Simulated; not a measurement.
# YIr2Ga2, HSE06: a self-consistent calculation at fixed positions

Program: an electronic-structure code (development build), plane waves with its own PAW datasets. The cell is a known structure type with other elements put in, at an estimated volume. It was generated, and needn't be a real material.

## Input

Lengths are in Å, energies in eV and positions fractional. Keys for the starting density, mixing and convergence are left out.

```yaml
crystal:
  lattice:
    - [0.0, 4.179923, 0.0]
    - [4.179923, 0.0, 0.0]
    - [2.089961, 2.089961, -5.111375]
  atoms:
    - { symbol: "Y", position: [0.0, 0.0, 0.0] }
    - { symbol: Ir, position: [0.75, 0.25, 0.5] }
    - { symbol: Ir, position: [0.25, 0.75, 0.5] }
    - { symbol: Ga, position: [0.375, 0.375, 0.25] }
    - { symbol: Ga, position: [0.625, 0.625, 0.75] }
kpoints:
  mp_grid: { grid: [3, 3, 2], shift: [0, 0, 0] }
magnetization:
  spin_polarized: false
scf:
  occupations: { method: fermi_dirac }
hamiltonian:
  pseudopotentials: { kind: paw }
  xc: hse06
basis:
  ecutwfc: 420
```

## Result

The hybrid ran on the mesh above. Its free energy and density were then corrected to a 5×5×4 mesh, by adding the change that a PBE run showed between the two meshes.

- Free energy: -35296.0816 eV per cell, -7059.2163 eV per atom (its zero depends on the PAW datasets)
- Valence electrons: 71
- k-points at the start of the run: 8
- Spin: not polarised

Electrons near each atom are the smooth valence density's integral over a sphere (radii in Å: Y 1.40, Ir 1.40, Ga 1.40). The spheres may overlap, only waves up to 11 Å⁻¹ are summed, and the values aren't ionic charges.

| Atom | Electrons |
|---|---|
| Y 1 | 8.73 |
| Ir 2 | 16.17 |
| Ir 3 | 16.17 |
| Ga 4 | 12.72 |
| Ga 5 | 12.72 |

Long-wave Fourier components of the smooth valence density, as its integral over the cell times exp(-iG·r), in electrons:

| h k l | d, Å | Re | Im |
|---|---|---|---|
| 0 0 1 | 5.111 | -20.1 | 0.00 |
| 0 1 1 | 3.869 | -7.86 | 0.00 |
| 1 0 1 | 3.869 | -7.86 | 0.00 |
| 0 1 0 | 3.869 | -7.86 | 0.00 |
| 1 0 0 | 3.869 | -7.86 | 0.00 |
| 1 -1 0 | 2.956 | 3.50 | 0.00 |
| 1 1 1 | 2.956 | 3.49 | 0.00 |
| 0 1 2 | 2.641 | 16.3 | 0.00 |
| 1 0 2 | 2.641 | 16.3 | 0.00 |
| 0 1 -1 | 2.641 | 16.3 | 0.00 |
| 1 0 -1 | 2.641 | 16.3 | 0.00 |
| 1 1 0 | 2.559 | 20.8 | 0.00 |
| 1 1 2 | 2.559 | 20.8 | 0.00 |
| 1 -1 1 | 2.559 | 20.8 | 0.00 |

This state isn't known to be the ground state.
